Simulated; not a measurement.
# O6Ba2B2Ca, PBE: a self-consistent calculation at fixed positions

Program: an electronic-structure code (development build), plane waves with its own PAW datasets. The cell matches entry 1510656 of the Crystallography Open Database, at 1.001 times its volume per atom.

## Input

Lengths are in Å, energies in eV and positions fractional. Keys for the starting density, mixing and convergence are left out.

```yaml
crystal:
  lattice:
    - [0.0, 5.434106, 0.0]
    - [4.819868, -2.717053, 0.0]
    - [-1.563476, 2.717053, -5.783882]
  atoms:
    - { symbol: O, position: [0.278, 0.378, 0.822] }
    - { symbol: O, position: [0.722, 0.622, 0.178] }
    - { symbol: Ba, position: [0.21117, 0.73919, 0.31685] }
    - { symbol: Ba, position: [0.78883, 0.26081, 0.68315] }
    - { symbol: O, position: [0.297, 0.7617, 0.7257] }
    - { symbol: O, position: [0.261, 0.2383, 0.2743] }
    - { symbol: O, position: [0.703, 0.2383, 0.2743] }
    - { symbol: O, position: [0.739, 0.7617, 0.7257] }
    - { symbol: B, position: [0.437, 0.626, 0.752] }
    - { symbol: B, position: [0.563, 0.374, 0.248] }
    - { symbol: Ca, position: [0.0, 0.0, 0.0] }
kpoints:
  mp_grid: { grid: [4, 4, 3], shift: [0.0, 0.5, 0.0] }
magnetization:
  spin_polarized: false
scf:
  occupations: { method: fermi_dirac }
  lower_state_search: "off"
hamiltonian:
  pseudopotentials: { kind: paw }
  xc: pbe
basis:
  ecutwfc: 420
```

## Result

- Free energy: -17448.9203 eV per cell, -1586.2655 eV per atom (its zero depends on the PAW datasets)
- Energy extrapolated to zero smearing: -17448.9203 eV per cell
- Valence electrons: 72
- k-points at the start of the run: 24
- Spin: not polarised

Electrons near each atom are the smooth valence density's integral over a sphere (radii in Å: O 0.95, Ba 1.40, B 1.15, Ca 1.40). The spheres may overlap, only waves up to 11 Å⁻¹ are summed, and the values aren't ionic charges.

| Atom | Electrons |
|---|---|
| O 1 | 5.86 |
| O 2 | 5.86 |
| Ba 3 | 7.39 |
| Ba 4 | 7.39 |
| O 5 | 5.85 |
| O 6 | 5.85 |
| O 7 | 5.85 |
| O 8 | 5.85 |
| B 9 | 5.28 |
| B 10 | 5.28 |
| Ca 11 | 8.68 |

Long-wave Fourier components of the smooth valence density, as its integral over the cell times exp(-iG·r), in electrons:

| h k l | d, Å | Re | Im |
|---|---|---|---|
| 0 0 1 | 5.784 | 3.92 | 0.00 |
| 0 1 0 | 4.653 | -2.39 | 0.00 |
| 1 0 0 | 4.563 | 1.02 | 0.00 |
| 1 -1 1 | 4.563 | 1.02 | 0.00 |
| 0 1 -1 | 4.200 | 10.6 | 0.00 |
| 1 0 1 | 4.162 | 6.39 | 0.00 |
| 1 -1 0 | 4.162 | 6.39 | 0.00 |
| 0 1 1 | 3.236 | -4.66 | 0.00 |
| 1 0 -1 | 3.192 | 2.84 | 0.00 |
| 1 -1 2 | 3.192 | 2.84 | 0.00 |
| 0 0 2 | 2.892 | -23.7 | 0.00 |
| 0 1 -2 | 2.806 | 4.29 | 0.00 |
| 1 0 2 | 2.804 | 21.6 | 0.00 |
| 1 -1 -1 | 2.804 | 21.6 | 0.00 |

This state isn't known to be the ground state.
